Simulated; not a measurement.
# In2Sb4S8Cl2, PBE: a self-consistent calculation at fixed positions

Program: an electronic-structure code (development build), plane waves with its own PAW datasets. The cell is a slab in vacuum. It was generated, and needn't be a real material.

## Input

Lengths are in Å, energies in eV and positions fractional. Keys for the starting density, mixing and convergence are left out.

```yaml
crystal:
  lattice:
    - [11.496273, 0.0, 0.0]
    - [0.637322, 3.885709, 0.0]
    - [0.0, 0.0, 25.19990664]
  atoms:
    - { symbol: In, position: [0.334155, 0.982919, 0.55000986] }
    - { symbol: In, position: [0.134392, 0.638222, 0.64075496] }
    - { symbol: Sb, position: [0.602995, 0.379435, 0.4907822] }
    - { symbol: Sb, position: [0.207659, 0.467921, 0.34303621] }
    - { symbol: Sb, position: [0.934681, 0.711571, 0.4907548] }
    - { symbol: Sb, position: [0.871901, 0.196157, 0.33730284] }
    - { symbol: S, position: [0.040282, 0.113591, 0.40987023] }
    - { symbol: S, position: [0.771269, 0.768106, 0.40550371] }
    - { symbol: S, position: [0.799388, 0.235518, 0.53132361] }
    - { symbol: S, position: [0.634942, 0.37198, 0.66269716] }
    - { symbol: S, position: [0.540362, 0.825527, 0.5422657] }
    - { symbol: S, position: [0.889357, 0.724247, 0.64717982] }
    - { symbol: Cl, position: [0.334732, 0.465445, 0.48687264] }
    - { symbol: Cl, position: [0.508079, 0.378855, 0.34093596] }
    - { symbol: S, position: [0.108495, 0.082777, 0.56331413] }
    - { symbol: S, position: [0.34828, 0.456231, 0.63396099] }
kpoints:
  mp_grid: { grid: [2, 5, 1], shift: [0.0, 0.0, 0.0] }
magnetization:
  spin_polarized: false
scf:
  occupations: { method: gaussian, width: 0.0331 }
  lower_state_search: "off"
hamiltonian:
  pseudopotentials: { kind: paw }
  xc: pbe
efield:
  axis: 3
  dipole_correction: true
basis:
  ecutwfc: 420
```

## Result

- Free energy: -46504.6565 eV per cell, -2906.5410 eV per atom (its zero depends on the PAW datasets)
- Energy extrapolated to zero smearing: -46504.6503 eV per cell
- Valence electrons: 148
- k-points at the start of the run: 6
- Spin: not polarised

Electrons near each atom are the smooth valence density's integral over a sphere (radii in Å: In 1.40, Sb 1.40, S 1.32, Cl 1.28). The spheres may overlap, only waves up to 11 Å⁻¹ are summed, and the values aren't ionic charges.

| Atom | Electrons |
|---|---|
| In 1 | 11.46 |
| In 2 | 11.33 |
| Sb 3 | 13.13 |
| Sb 4 | 12.66 |
| Sb 5 | 12.75 |
| Sb 6 | 12.75 |
| S 7 | 5.09 |
| S 8 | 5.06 |
| S 9 | 5.25 |
| S 10 | 4.71 |
| S 11 | 5.55 |
| S 12 | 4.84 |
| Cl 13 | 6.25 |
| Cl 14 | 6.03 |
| S 15 | 5.21 |
| S 16 | 5.14 |

Long-wave Fourier components of the smooth valence density, as its integral over the cell times exp(-iG·r), in electrons:

| h k l | d, Å | Re | Im |
|---|---|---|---|
| 0 0 1 | 25.200 | -114 | -6.49 |
| 0 0 2 | 12.600 | 41.7 | 2.15 |
| 1 0 0 | 11.345 | 11.2 | -3.71 |
| 1 0 1 | 10.345 | 2.09 | -4.66 |
| 1 0 -1 | 10.345 | -12.7 | 7.40 |
| 1 0 2 | 8.431 | -20.7 | 12.6 |
| 1 0 -2 | 8.431 | 5.72 | -3.22 |
| 0 0 3 | 8.400 | 10.5 | 11.1 |
| 1 0 3 | 6.751 | 32.4 | -17.6 |
| 1 0 -3 | 6.751 | 1.45 | -5.49 |
| 0 0 4 | 6.300 | -9.77 | -20.5 |
| 2 0 0 | 5.672 | -2.99 | 5.59 |
| 2 0 1 | 5.534 | 8.07 | -4.39 |
| 2 0 -1 | 5.534 | -8.68 | -6.69 |

This state isn't known to be the ground state.
